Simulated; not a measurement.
# K2As2F12, PBE: a self-consistent calculation at fixed positions

Program: an electronic-structure code (development build), plane waves with its own PAW datasets. The cell is a slab in vacuum. It was generated, and needn't be a real material.

## Input

Lengths are in Å, energies in eV and positions fractional. Keys for the starting density, mixing and convergence are left out.

```yaml
crystal:
  lattice:
    - [5.037778, 0.0, 0.0]
    - [0.659512, -4.996185, 0.0]
    - [0.0, 0.0, 24.12527448]
  atoms:
    - { symbol: K, position: [0.631878, 0.366682, 0.47597358] }
    - { symbol: K, position: [0.783302, 0.223606, 0.67956363] }
    - { symbol: As, position: [0.058912, 0.939719, 0.37673782] }
    - { symbol: As, position: [0.202712, 0.790237, 0.57757938] }
    - { symbol: F, position: [0.868639, 0.82355, 0.4283766] }
    - { symbol: F, position: [0.024305, 0.675735, 0.63558152] }
    - { symbol: F, position: [0.788281, 0.185182, 0.35732245] }
    - { symbol: F, position: [0.934135, 0.0253, 0.56103526] }
    - { symbol: F, position: [0.168958, 0.176212, 0.42101393] }
    - { symbol: F, position: [0.315649, 0.026905, 0.62502622] }
    - { symbol: F, position: [0.240567, 0.059165, 0.32043637] }
    - { symbol: F, position: [0.39504, 0.910249, 0.52420627] }
    - { symbol: F, position: [0.339033, 0.701332, 0.39133649] }
    - { symbol: F, position: [0.485204, 0.560218, 0.59565764] }
    - { symbol: F, position: [0.944978, 0.706387, 0.32954275] }
    - { symbol: F, position: [0.103214, 0.555744, 0.53217728] }
kpoints:
  mp_grid: { grid: [4, 4, 1], shift: [0.5, 0.5, 0.0] }
magnetization:
  spin_polarized: false
scf:
  occupations: { method: fermi_dirac }
hamiltonian:
  pseudopotentials: { kind: paw }
  xc: pbe
basis:
  ecutwfc: 420
```

## Result

- Free energy: -22490.7625 eV per cell, -1405.6727 eV per atom (its zero depends on the PAW datasets)
- Energy extrapolated to zero smearing: -22490.7105 eV per cell
- Valence electrons: 132
- k-points at the start of the run: 8
- Spin: not polarised

Electrons near each atom are the smooth valence density's integral over a sphere (radii in Å: K 1.40, As 1.40, F 0.96). The spheres may overlap, only waves up to 11 Å⁻¹ are summed, and the values aren't ionic charges.

| Atom | Electrons |
|---|---|
| K 1 | 7.78 |
| K 2 | 7.77 |
| As 3 | 16.94 |
| As 4 | 16.93 |
| F 5 | 6.78 |
| F 6 | 6.74 |
| F 7 | 6.71 |
| F 8 | 6.76 |
| F 9 | 6.76 |
| F 10 | 6.74 |
| F 11 | 6.68 |
| F 12 | 6.73 |
| F 13 | 6.73 |
| F 14 | 6.75 |
| F 15 | 6.69 |
| F 16 | 6.75 |

Long-wave Fourier components of the smooth valence density, as its integral over the cell times exp(-iG·r), in electrons:

| h k l | d, Å | Re | Im |
|---|---|---|---|
| 0 0 1 | 24.125 | -100 | -6.59 |
| 0 0 2 | 12.063 | 30.5 | 4.61 |
| 0 0 3 | 8.042 | 26.8 | 6.40 |
| 0 0 4 | 6.031 | -41.2 | -18.1 |
| 0 1 0 | 4.996 | 24.8 | 20.3 |
| 1 0 0 | 4.995 | 27.1 | -21.4 |
| 0 1 1 | 4.892 | -16.9 | -29.5 |
| 0 1 -1 | 4.892 | -16.4 | -7.34 |
| 1 0 1 | 4.891 | -18.1 | 8.34 |
| 1 0 -1 | 4.891 | -17.5 | 29.4 |
| 0 0 5 | 4.825 | 23.4 | 21.3 |
| 0 1 2 | 4.616 | 5.10 | 24.8 |
| 0 1 -2 | 4.616 | -7.24 | -1.51 |
| 1 0 2 | 4.615 | -8.63 | 1.86 |

This state isn't known to be the ground state.
